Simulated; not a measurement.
# HfPd, r2SCAN0: a self-consistent calculation at fixed positions

Program: an electronic-structure code (development build), plane waves with its own PAW datasets. The cell is a known structure type with other elements put in, at an estimated volume. It was generated, and needn't be a real material.

## Input

Lengths are in Å, energies in eV and positions fractional. Keys for the starting density, mixing and convergence are left out.

```yaml
crystal:
  lattice:
    - [3.20967475, 0.0, 0.0]
    - [0.0, 3.20967475, 0.0]
    - [0.0, 0.0, 3.20967475]
  atoms:
    - { symbol: Hf, position: [0.0, 0.0, 0.0], spin: 0.0 }
    - { symbol: Pd, position: [0.5, 0.5, 0.5], spin: 1.0 }
kpoints:
  mp_grid: { grid: [6, 6, 6], shift: [0, 0, 0] }
magnetization:
  spin_polarized: true
scf:
  occupations: { method: fermi_dirac }
hamiltonian:
  pseudopotentials: { kind: paw }
  xc: r2scan0
basis:
  ecutwfc: 500
```

## Result

- Free energy: -22714.2261 eV per cell, -11357.1131 eV per atom (its zero depends on the PAW datasets)
- Energy extrapolated to zero smearing: -22714.2188 eV per cell
- Valence electrons: 44
- k-points at the start of the run: 20
- Spin: collinear
- Total spin moment of the cell: about 0.8 μB

Electrons near each atom are the smooth valence density's integral over a sphere (radii in Å: Hf 1.40, Pd 1.40). The spheres may overlap, only waves up to 11 Å⁻¹ are summed, and the values aren't ionic charges. The spin moments are the program's own, from other spheres that don't overlap.

| Atom | Electrons | Spin moment, μB |
|---|---|---|
| Hf 1 | 24.03 | 0.30 |
| Pd 2 | 17.73 | 0.19 |

Long-wave Fourier components of the smooth valence density, as the integral over the cell of the density times exp(-iG·r), in electrons:

| h k l | d, Å | Re | Im |
|---|---|---|---|
| 0 0 1 | 3.210 | 5.77 | 0.00 |
| 0 1 0 | 3.210 | 5.77 | 0.00 |
| 1 0 0 | 3.210 | 5.77 | 0.00 |
| 0 1 1 | 2.270 | 22.6 | 0.00 |
| 0 1 -1 | 2.270 | 22.6 | 0.00 |
| 1 0 1 | 2.270 | 22.6 | 0.00 |
| 1 0 -1 | 2.270 | 22.6 | 0.00 |
| 1 1 0 | 2.270 | 22.6 | 0.00 |
| 1 -1 0 | 2.270 | 22.6 | 0.00 |
| 1 1 1 | 1.853 | 4.66 | 0.00 |
| 1 1 -1 | 1.853 | 4.66 | 0.00 |
| 1 -1 1 | 1.853 | 4.66 | 0.00 |
| 1 -1 -1 | 1.853 | 4.66 | 0.00 |
| 0 0 2 | 1.605 | 13.8 | 0.00 |

This state isn't known to be the ground state.
